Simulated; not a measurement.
# ClGe, BLYP: a self-consistent calculation at fixed positions

Program: an electronic-structure code (development build), plane waves with its own PAW datasets. The cell is a known structure type with other elements put in, at an estimated volume. It was generated, and needn't be a real material.

## Input

Lengths are in Å, energies in eV and positions fractional. Keys for the starting density, mixing and convergence are left out.

```yaml
crystal:
  lattice:
    - [3.525363, 0.0, 0.0]
    - [-1.762681, 3.053054, 0.0]
    - [0.0, 0.0, 3.490361]
  atoms:
    - { symbol: Cl, position: [0.0, 0.0, 0.0] }
    - { symbol: Ge, position: [0.3333, 0.6667, 0.5] }
kpoints:
  mp_grid: { grid: [6, 6, 5], shift: [0.0, 0.0, 0.0] }
magnetization:
  spin_polarized: false
scf:
  occupations: { method: fermi_dirac }
  lower_state_search: "off"
hamiltonian:
  pseudopotentials: { kind: paw }
  xc: blyp
basis:
  ecutwfc: 420
```

## Result

- Free energy: -5389.0271 eV per cell, -2694.5135 eV per atom (its zero depends on the PAW datasets)
- Energy extrapolated to zero smearing: -5389.0084 eV per cell
- Valence electrons: 21
- k-points at the start of the run: 39
- Spin: not polarised

Electrons near each atom are the smooth valence density's integral over a sphere (radii in Å: Cl 1.28, Ge 1.40). The spheres may overlap, only waves up to 11 Å⁻¹ are summed, and the values aren't ionic charges.

| Atom | Electrons |
|---|---|
| Cl 1 | 6.28 |
| Ge 2 | 12.66 |

Long-wave Fourier components of the smooth valence density, as its integral over the cell times exp(-iG·r), in electrons:

| h k l | d, Å | Re | Im |
|---|---|---|---|
| 0 0 1 | 3.490 | -6.27 | 0.00 |
| 0 1 0 | 3.053 | -1.26 | 8.35 |
| 1 0 0 | 3.053 | -1.26 | -8.35 |
| 1 -1 0 | 3.053 | -1.27 | 8.35 |
| 0 1 1 | 2.298 | 6.23 | -7.04 |
| 0 1 -1 | 2.298 | 6.23 | -7.04 |
| 1 0 1 | 2.298 | 6.23 | 7.04 |
| 1 0 -1 | 2.298 | 6.23 | 7.04 |
| 1 -1 1 | 2.298 | 6.23 | -7.04 |
| 1 -1 -1 | 2.298 | 6.23 | -7.04 |
| 1 1 0 | 1.763 | 7.38 | 0.00 |
| 1 -2 0 | 1.763 | 7.38 | 0.00 |
| 2 -1 0 | 1.763 | 7.38 | 0.00 |
| 0 0 2 | 1.745 | 7.35 | 0.00 |

This state isn't known to be the ground state.
